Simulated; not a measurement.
# Ho2Si4C4, PBE: a self-consistent calculation at fixed positions

Program: an electronic-structure code (development build), plane waves with its own PAW datasets. The cell is a known structure type with other elements put in, then strained and with its atoms displaced. It was generated, and needn't be a real material.

## Input

Lengths are in Å, energies in eV and positions fractional. Keys for the starting density, mixing and convergence are left out.

```yaml
crystal:
  lattice:
    - [5.896573, -0.067556, 0.03791]
    - [-0.067556, 5.978696, -0.031182]
    - [0.025097, -0.020643, 3.947746]
  atoms:
    - { symbol: Ho, position: [0.009106, 0.996927, 0.002358] }
    - { symbol: Ho, position: [0.49684, 0.506956, 0.002667] }
    - { symbol: Si, position: [0.363963, 0.85743, 0.505144] }
    - { symbol: Si, position: [0.132356, 0.370129, 0.511441] }
    - { symbol: Si, position: [0.625291, 0.13885, 0.510656] }
    - { symbol: Si, position: [0.864821, 0.63292, 0.514889] }
    - { symbol: C, position: [0.165484, 0.664126, 0.520341] }
    - { symbol: C, position: [0.319916, 0.164335, 0.504609] }
    - { symbol: C, position: [0.837261, 0.34186, 0.501697] }
    - { symbol: C, position: [0.659888, 0.837821, 0.500977] }
kpoints:
  mp_grid: { grid: [3, 3, 5], shift: [0.5, 0.5, 0.5] }
magnetization:
  spin_polarized: false
scf:
  occupations: { method: fermi_dirac }
  lower_state_search: "off"
hamiltonian:
  pseudopotentials: { kind: paw }
  xc: pbe
basis:
  ecutwfc: 420
```

## Result

- Free energy: -26177.6307 eV per cell, -2617.7631 eV per atom (its zero depends on the PAW datasets)
- Energy extrapolated to zero smearing: -26177.0256 eV per cell
- Valence electrons: 74
- k-points at the start of the run: 23
- Spin: not polarised

Electrons near each atom are the smooth valence density's integral over a sphere (radii in Å: Ho 1.40, Si 1.40, C 1.06). The spheres may overlap, only waves up to 11 Å⁻¹ are summed, and the values aren't ionic charges.

| Atom | Electrons |
|---|---|
| Ho 1 | 19.04 |
| Ho 2 | 19.06 |
| Si 3 | 5.15 |
| Si 4 | 5.20 |
| Si 5 | 4.83 |
| Si 6 | 5.03 |
| C 7 | 4.40 |
| C 8 | 4.24 |
| C 9 | 4.33 |
| C 10 | 4.25 |

Long-wave Fourier components of the smooth valence density, as its integral over the cell times exp(-iG·r), in electrons:

| h k l | d, Å | Re | Im |
|---|---|---|---|
| 0 1 0 | 5.977 | -0.34 | 1.30 |
| 1 0 0 | 5.895 | 0.13 | -1.77 |
| 1 -1 0 | 4.246 | 25.7 | -0.15 |
| 1 1 0 | 4.151 | 25.5 | -1.45 |
| 0 0 1 | 3.947 | 12.5 | 0.53 |
| 0 1 -1 | 3.309 | 0.40 | 1.05 |
| 1 0 1 | 3.299 | 0.06 | -0.63 |
| 0 1 1 | 3.279 | 0.01 | 0.67 |
| 1 0 -1 | 3.261 | -0.42 | -1.10 |
| 0 2 0 | 2.989 | 22.0 | -0.54 |
| 2 0 0 | 2.947 | 21.5 | -1.31 |
| 1 -1 1 | 2.915 | 30.9 | -1.06 |
| 1 -1 -1 | 2.868 | 30.3 | 0.48 |
| 1 1 1 | 2.863 | 30.2 | -0.96 |

This state isn't known to be the ground state.
